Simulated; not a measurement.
# Ti2Ge2O6, a composed functional: a self-consistent calculation at fixed positions

Program: an electronic-structure code (development build), plane waves with its own PAW datasets. The cell is a known structure type with other elements put in, at an estimated volume. It was generated, and needn't be a real material.

## Input

Lengths are in Å, energies in eV and positions fractional. Keys for the starting density, mixing and convergence are left out.

```yaml
crystal:
  lattice:
    - [2.48717454, 4.30791148, 0.0]
    - [-2.48717454, 4.30791148, 0.0]
    - [-2.48717454, 1.43596711, 4.61518846]
  atoms:
    - { symbol: Ti, position: [0.359, 0.282, 0.077] }
    - { symbol: Ti, position: [0.641, 0.718, 0.923] }
    - { symbol: Ge, position: [0.15363, 0.69274, 0.46089] }
    - { symbol: Ge, position: [0.84637, 0.30726, 0.53911] }
    - { symbol: O, position: [0.5606, 0.2231, 0.7308] }
    - { symbol: O, position: [0.2163, 0.8298, 0.7308] }
    - { symbol: O, position: [0.9539, 0.4855, 0.7308] }
    - { symbol: O, position: [0.4394, 0.7769, 0.2692] }
    - { symbol: O, position: [0.7837, 0.1702, 0.2692] }
    - { symbol: O, position: [0.0461, 0.5145, 0.2692] }
kpoints:
  mp_grid: { grid: [5, 5, 4], shift: [0.0, 0.0, 0.0] }
magnetization:
  spin_polarized: false
scf:
  occupations: { method: tetrahedron }
  lower_state_search: "off"
hamiltonian:
  pseudopotentials: { kind: paw }
  xc: { exchange: rpbe, correlation: lyp }
basis:
  ecutwfc: 420
```

## Result

- Free energy: -17032.5121 eV per cell, -1703.2512 eV per atom (its zero depends on the PAW datasets)
- Valence electrons: 88
- k-points at the start of the run: 51
- Spin: not polarised

Electrons near each atom are the smooth valence density's integral over a sphere (radii in Å: Ti 1.40, Ge 1.40, O 0.95). The spheres may overlap, only waves up to 11 Å⁻¹ are summed, and the values aren't ionic charges.

| Atom | Electrons |
|---|---|
| Ti 1 | 11.37 |
| Ti 2 | 11.37 |
| Ge 3 | 14.43 |
| Ge 4 | 14.43 |
| O 5 | 5.85 |
| O 6 | 5.85 |
| O 7 | 5.85 |
| O 8 | 5.85 |
| O 9 | 5.85 |
| O 10 | 5.85 |

Long-wave Fourier components of the smooth valence density, as its integral over the cell times exp(-iG·r), in electrons:

| h k l | d, Å | Re | Im |
|---|---|---|---|
| 0 0 1 | 4.615 | -9.39 | 0.00 |
| 1 1 0 | 4.113 | 3.70 | 0.00 |
| 0 1 1 | 4.113 | 3.70 | 0.00 |
| 1 0 0 | 4.113 | 3.70 | 0.00 |
| 0 1 0 | 3.658 | -14.2 | 0.00 |
| 1 0 -1 | 3.658 | -14.2 | 0.00 |
| 1 1 1 | 3.658 | -14.2 | 0.00 |
| 0 1 2 | 2.698 | -23.5 | 0.00 |
| 1 0 1 | 2.698 | -23.5 | 0.00 |
| 1 1 -1 | 2.698 | -23.5 | 0.00 |
| 1 2 1 | 2.487 | 18.5 | 0.00 |
| 1 -1 -1 | 2.487 | 18.5 | 0.00 |
| 2 1 0 | 2.487 | 18.5 | 0.00 |
| 0 1 -1 | 2.329 | 3.98 | 0.00 |

This state isn't known to be the ground state.
